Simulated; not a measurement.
# Hg4O8, r2SCAN: a self-consistent calculation at fixed positions

Program: an electronic-structure code (development build), plane waves with its own PAW datasets. The cell is disordered. It was generated, and needn't be a real material.

## Input

Lengths are in Å, energies in eV and positions fractional. Keys for the starting density, mixing and convergence are left out.

```yaml
crystal:
  lattice:
    - [6.5598, -0.165626, -0.656558]
    - [-0.115395, 5.20341, 0.926898]
    - [0.399503, -0.330116, 5.280713]
  atoms:
    - { symbol: Hg, position: [0.404008, 0.028267, 0.330324] }
    - { symbol: Hg, position: [0.507119, 0.682958, 0.820022] }
    - { symbol: Hg, position: [0.05857, 0.795848, 0.705632] }
    - { symbol: Hg, position: [0.830021, 0.877133, 0.192527] }
    - { symbol: O, position: [0.709757, 0.328372, 0.661346] }
    - { symbol: O, position: [0.8457, 0.395633, 0.139655] }
    - { symbol: O, position: [0.582529, 0.482776, 0.315854] }
    - { symbol: O, position: [0.232039, 0.417415, 0.094739] }
    - { symbol: O, position: [0.293765, 0.478684, 0.472265] }
    - { symbol: O, position: [0.013449, 0.226066, 0.882048] }
    - { symbol: O, position: [0.993433, 0.32648, 0.490919] }
    - { symbol: O, position: [0.311512, 0.183963, 0.770345] }
kpoints:
  mp_grid: { grid: [3, 4, 4], shift: [0.0, 0.5, 0.5] }
magnetization:
  spin_polarized: false
scf:
  occupations: { method: fermi_dirac, width: 0.0135 }
  lower_state_search: "off"
hamiltonian:
  pseudopotentials: { kind: paw }
  xc: r2scan
basis:
  ecutwfc: 500
```

## Result

- Free energy: -59823.8295 eV per cell, -4985.3191 eV per atom (its zero depends on the PAW datasets)
- Energy extrapolated to zero smearing: -59823.8280 eV per cell
- Valence electrons: 128
- k-points at the start of the run: 24
- Spin: not polarised

Electrons near each atom are the smooth valence density's integral over a sphere (radii in Å: Hg 1.40, O 0.95). The spheres may overlap, only waves up to 11 Å⁻¹ are summed, and the values aren't ionic charges.

| Atom | Electrons |
|---|---|
| Hg 1 | 18.29 |
| Hg 2 | 18.31 |
| Hg 3 | 18.32 |
| Hg 4 | 18.35 |
| O 5 | 5.19 |
| O 6 | 5.21 |
| O 7 | 5.24 |
| O 8 | 5.23 |
| O 9 | 5.23 |
| O 10 | 5.21 |
| O 11 | 5.15 |
| O 12 | 5.25 |

Long-wave Fourier components of the smooth valence density, as the integral over the cell of the density times exp(-iG·r), in electrons:

| h k l | d, Å | Re | Im |
|---|---|---|---|
| 1 0 0 | 6.580 | -2.22 | -3.68 |
| 0 0 1 | 5.272 | -2.79 | 1.15 |
| 0 1 0 | 5.244 | 4.68 | 13.0 |
| 1 -1 0 | 4.230 | 11.2 | -1.01 |
| 1 0 -1 | 4.146 | -9.49 | 3.41 |
| 1 0 1 | 4.083 | 14.9 | 15.0 |
| 1 1 0 | 3.983 | -2.37 | -2.53 |
| 0 1 1 | 3.942 | -13.7 | -6.62 |
| 0 1 -1 | 3.528 | 8.91 | 17.5 |
| 1 -1 -1 | 3.472 | 12.9 | 14.8 |
| 1 1 1 | 3.298 | 9.14 | 20.1 |
| 2 0 0 | 3.290 | 14.9 | 15.9 |
| 1 -1 1 | 3.151 | 12.5 | 14.8 |
| 1 1 -1 | 3.070 | -10.1 | -25.0 |

This state isn't known to be the ground state.
